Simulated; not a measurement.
# HgN5S2RbCdO6, r2SCAN: a self-consistent calculation at fixed positions

Program: an electronic-structure code (development build), plane waves with its own PAW datasets. The cell is a stack of two films. It was generated, and needn't be a real material.

## Input

Lengths are in Å, energies in eV and positions fractional. Keys for the starting density, mixing and convergence are left out.

```yaml
crystal:
  lattice:
    - [6.032143, -0.072119, 0.047301]
    - [0.064755, -5.328206, 0.106677]
    - [0.06858, -0.172258, 8.510392]
  atoms:
    - { symbol: Hg, position: [0.278171, 0.005833, 0.197825] }
    - { symbol: "N", position: [0.133455, 0.253427, 0.092434] }
    - { symbol: "N", position: [0.443399, 0.744667, 0.316439] }
    - { symbol: S, position: [0.610354, 0.239012, 0.097516] }
    - { symbol: S, position: [0.954895, 0.752489, 0.303516] }
    - { symbol: Rb, position: [0.690432, 0.106458, 0.608324] }
    - { symbol: Cd, position: [0.185298, 0.598305, 0.882643] }
    - { symbol: "N", position: [0.165359, 0.106992, 0.875094] }
    - { symbol: "N", position: [0.714367, 0.608804, 0.876439] }
    - { symbol: "N", position: [0.182455, 0.617656, 0.613339] }
    - { symbol: O, position: [0.93378, 0.123491, 0.872793] }
    - { symbol: O, position: [0.449382, 0.102937, 0.873353] }
    - { symbol: O, position: [0.683405, 0.608208, 0.734724] }
    - { symbol: O, position: [0.689074, 0.607411, 0.482092] }
    - { symbol: O, position: [0.200391, 0.342007, 0.600379] }
    - { symbol: O, position: [0.190339, 0.866465, 0.606879] }
kpoints:
  mp_grid: { grid: [3, 4, 2], shift: [0.0, 0.0, 0.5] }
magnetization:
  spin_polarized: false
scf:
  occupations: { method: fermi_dirac }
  lower_state_search: "off"
hamiltonian:
  pseudopotentials: { kind: paw }
  xc: r2scan
basis:
  ecutwfc: 500
```

## Result

- Free energy: -32483.7436 eV per cell, -2030.2340 eV per atom (its zero depends on the PAW datasets)
- Energy extrapolated to zero smearing: -32483.4958 eV per cell
- Valence electrons: 122
- k-points at the start of the run: 12
- Spin: not polarised

Electrons near each atom are the smooth valence density's integral over a sphere (radii in Å: Hg 1.40, N 1.02, S 1.32, Rb 1.40, Cd 1.40, O 0.95). The spheres may overlap, only waves up to 11 Å⁻¹ are summed, and the values aren't ionic charges.

| Atom | Electrons |
|---|---|
| Hg 1 | 19.32 |
| N 2 | 4.72 |
| N 3 | 4.39 |
| S 4 | 4.87 |
| S 5 | 4.91 |
| Rb 6 | 7.50 |
| Cd 7 | 18.47 |
| N 8 | 4.79 |
| N 9 | 5.16 |
| N 10 | 5.14 |
| O 11 | 5.62 |
| O 12 | 5.38 |
| O 13 | 5.88 |
| O 14 | 5.27 |
| O 15 | 5.45 |
| O 16 | 5.67 |

Long-wave Fourier components of the smooth valence density, as its integral over the cell times exp(-iG·r), in electrons:

| h k l | d, Å | Re | Im |
|---|---|---|---|
| 0 0 1 | 8.505 | 14.0 | 14.7 |
| 1 0 0 | 6.030 | 3.29 | -30.3 |
| 0 1 0 | 5.324 | 5.52 | 7.18 |
| 1 0 1 | 4.955 | -0.87 | -7.61 |
| 1 0 -1 | 4.884 | 9.88 | -23.2 |
| 0 1 1 | 4.596 | 2.52 | -30.1 |
| 0 1 -1 | 4.434 | 4.44 | 10.1 |
| 0 0 2 | 4.252 | -9.08 | 3.43 |
| 1 1 0 | 4.039 | -2.71 | -7.37 |
| 1 -1 0 | 3.945 | -8.14 | -10.4 |
| 1 1 1 | 3.707 | -20.9 | 4.90 |
| 1 -1 -1 | 3.606 | 10.9 | 2.71 |
| 1 1 -1 | 3.592 | 17.3 | -3.05 |
| 1 -1 1 | 3.552 | -21.2 | -5.13 |

This state isn't known to be the ground state.
